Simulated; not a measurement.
# Ir4B4Cu4, PBE: a self-consistent calculation at fixed positions

Program: an electronic-structure code (development build), plane waves with its own PAW datasets. The cell is strained, with displaced atoms. It was generated, and needn't be a real material.

## Input

Lengths are in Å, energies in eV and positions fractional. Keys for the starting density, mixing and convergence are left out.

```yaml
crystal:
  lattice:
    - [0.014446, 4.411086, 3.369176]
    - [0.058759, -4.228851, 3.123834]
    - [4.973712, -0.11641, -3.190255]
  atoms:
    - { symbol: Ir, position: [0.636244, 0.631766, 0.280075] }
    - { symbol: Ir, position: [0.355532, 0.376308, 0.719555] }
    - { symbol: Ir, position: [0.132108, 0.601631, 0.239134] }
    - { symbol: Ir, position: [0.3733, 0.903541, 0.767546] }
    - { symbol: B, position: [0.686967, 0.29899, 0.963377] }
    - { symbol: B, position: [0.316635, 0.718688, 0.012326] }
    - { symbol: B, position: [0.485327, 0.59649, 0.537998] }
    - { symbol: B, position: [0.032819, 0.937983, 0.444204] }
    - { symbol: Cu, position: [0.859192, 0.547942, 0.72293] }
    - { symbol: Cu, position: [0.824585, 0.144853, 0.28333] }
    - { symbol: Cu, position: [0.884362, 0.055681, 0.768166] }
    - { symbol: Cu, position: [0.30558, 0.151758, 0.236427] }
kpoints:
  mp_grid: { grid: [4, 4, 4], shift: [0.5, 0.0, 0.5] }
magnetization:
  spin_polarized: false
scf:
  occupations: { method: fermi_dirac }
  lower_state_search: "off"
hamiltonian:
  pseudopotentials: { kind: paw }
  xc: pbe
basis:
  ecutwfc: 420
```

## Result

- Free energy: -74866.8175 eV per cell, -6238.9015 eV per atom (its zero depends on the PAW datasets)
- Energy extrapolated to zero smearing: -74866.7697 eV per cell
- Valence electrons: 156
- k-points at the start of the run: 32
- Spin: not polarised

Electrons near each atom are the smooth valence density's integral over a sphere (radii in Å: Ir 1.40, B 1.15, Cu 1.40). The spheres may overlap, only waves up to 11 Å⁻¹ are summed, and the values aren't ionic charges.

| Atom | Electrons |
|---|---|
| Ir 1 | 16.54 |
| Ir 2 | 16.55 |
| Ir 3 | 16.39 |
| Ir 4 | 16.56 |
| B 5 | 3.29 |
| B 6 | 3.28 |
| B 7 | 3.66 |
| B 8 | 3.32 |
| Cu 9 | 18.74 |
| Cu 10 | 18.79 |
| Cu 11 | 18.67 |
| Cu 12 | 18.73 |

Long-wave Fourier components of the smooth valence density, as its integral over the cell times exp(-iG·r), in electrons:

| h k l | d, Å | Re | Im |
|---|---|---|---|
| 0 0 1 | 5.009 | -5.68 | 0.12 |
| 1 0 0 | 4.729 | 5.83 | 2.78 |
| 1 0 -1 | 4.683 | 4.51 | -8.48 |
| 0 1 0 | 4.553 | 0.67 | -9.56 |
| 0 1 -1 | 4.465 | 11.9 | -0.30 |
| 1 -1 0 | 4.315 | 4.38 | 1.95 |
| 1 -1 -1 | 3.287 | -10.7 | 0.55 |
| 1 -1 1 | 3.251 | -3.18 | -1.66 |
| 1 1 -1 | 3.242 | -2.13 | 0.05 |
| 1 0 1 | 2.845 | -8.50 | -0.80 |
| 0 1 1 | 2.817 | -3.09 | -2.80 |
| 1 0 -2 | 2.815 | 1.50 | -6.31 |
| 0 1 -2 | 2.755 | -5.41 | -0.97 |
| 1 1 0 | 2.751 | 1.53 | -3.94 |

This state isn't known to be the ground state.
